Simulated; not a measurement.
# Au2Br6Cs2, r2SCAN: a self-consistent calculation at fixed positions

Program: an electronic-structure code (development build), plane waves with its own PAW datasets. The cell is strained, with displaced atoms. It was generated, and needn't be a real material.

## Input

Lengths are in Å, energies in eV and positions fractional. Keys for the starting density, mixing and convergence are left out.

```yaml
crystal:
  lattice:
    - [-0.011738, 7.872015, 0.026722]
    - [7.926298, -0.011738, -0.002102]
    - [3.958812, 3.910667, -5.733499]
  atoms:
    - { symbol: Au, position: [0.984868, 0.005875, 0.016306] }
    - { symbol: Au, position: [0.513032, 0.506922, 0.022926] }
    - { symbol: Br, position: [0.217317, 0.201388, 0.025996] }
    - { symbol: Br, position: [0.231165, 0.787415, 0.986262] }
    - { symbol: Br, position: [0.780334, 0.76606, 0.013657] }
    - { symbol: Br, position: [0.767925, 0.225299, 0.997611] }
    - { symbol: Br, position: [0.69282, 0.690254, 0.585394] }
    - { symbol: Br, position: [0.280458, 0.30566, 0.427862] }
    - { symbol: Cs, position: [0.769508, 0.276348, 0.474109] }
    - { symbol: Cs, position: [0.265277, 0.774388, 0.487819] }
kpoints:
  mp_grid: { grid: [3, 3, 3], shift: [0.0, 0.5, 0.0] }
magnetization:
  spin_polarized: false
scf:
  occupations: { method: fermi_dirac }
  lower_state_search: "off"
hamiltonian:
  pseudopotentials: { kind: paw }
  xc: r2scan
basis:
  ecutwfc: 500
```

## Result

- Free energy: -54466.0942 eV per cell, -5446.6094 eV per atom (its zero depends on the PAW datasets)
- Energy extrapolated to zero smearing: -54466.0915 eV per cell
- Valence electrons: 98
- k-points at the start of the run: 14
- Spin: not polarised

Electrons near each atom are the smooth valence density's integral over a sphere (radii in Å: Au 1.40, Br 1.40, Cs 1.40). The spheres may overlap, only waves up to 11 Å⁻¹ are summed, and the values aren't ionic charges.

| Atom | Electrons |
|---|---|
| Au 1 | 17.85 |
| Au 2 | 17.82 |
| Br 3 | 6.11 |
| Br 4 | 6.04 |
| Br 5 | 6.10 |
| Br 6 | 6.11 |
| Br 7 | 6.09 |
| Br 8 | 6.20 |
| Cs 9 | 6.67 |
| Cs 10 | 6.67 |

Long-wave Fourier components of the smooth valence density, as its integral over the cell times exp(-iG·r), in electrons:

| h k l | d, Å | Re | Im |
|---|---|---|---|
| 0 1 1 | 6.526 | 1.79 | 0.84 |
| 0 1 0 | 6.523 | 0.30 | 0.25 |
| 1 0 0 | 6.515 | 0.56 | 2.68 |
| 1 0 1 | 6.474 | 1.81 | 3.36 |
| 0 0 1 | 5.746 | 32.2 | -5.95 |
| 1 -1 0 | 5.594 | 31.3 | 0.18 |
| 1 1 1 | 5.577 | 31.1 | -2.31 |
| 1 -1 -1 | 4.018 | 29.6 | 3.60 |
| 1 1 0 | 4.011 | 31.0 | -5.28 |
| 1 -1 1 | 3.998 | 30.4 | -3.38 |
| 1 1 2 | 3.993 | 28.6 | -6.50 |
| 0 2 1 | 3.963 | 29.1 | -8.07 |
| 2 0 1 | 3.936 | 28.8 | -2.52 |
| 1 0 -1 | 3.454 | 6.50 | 2.65 |

This state isn't known to be the ground state.
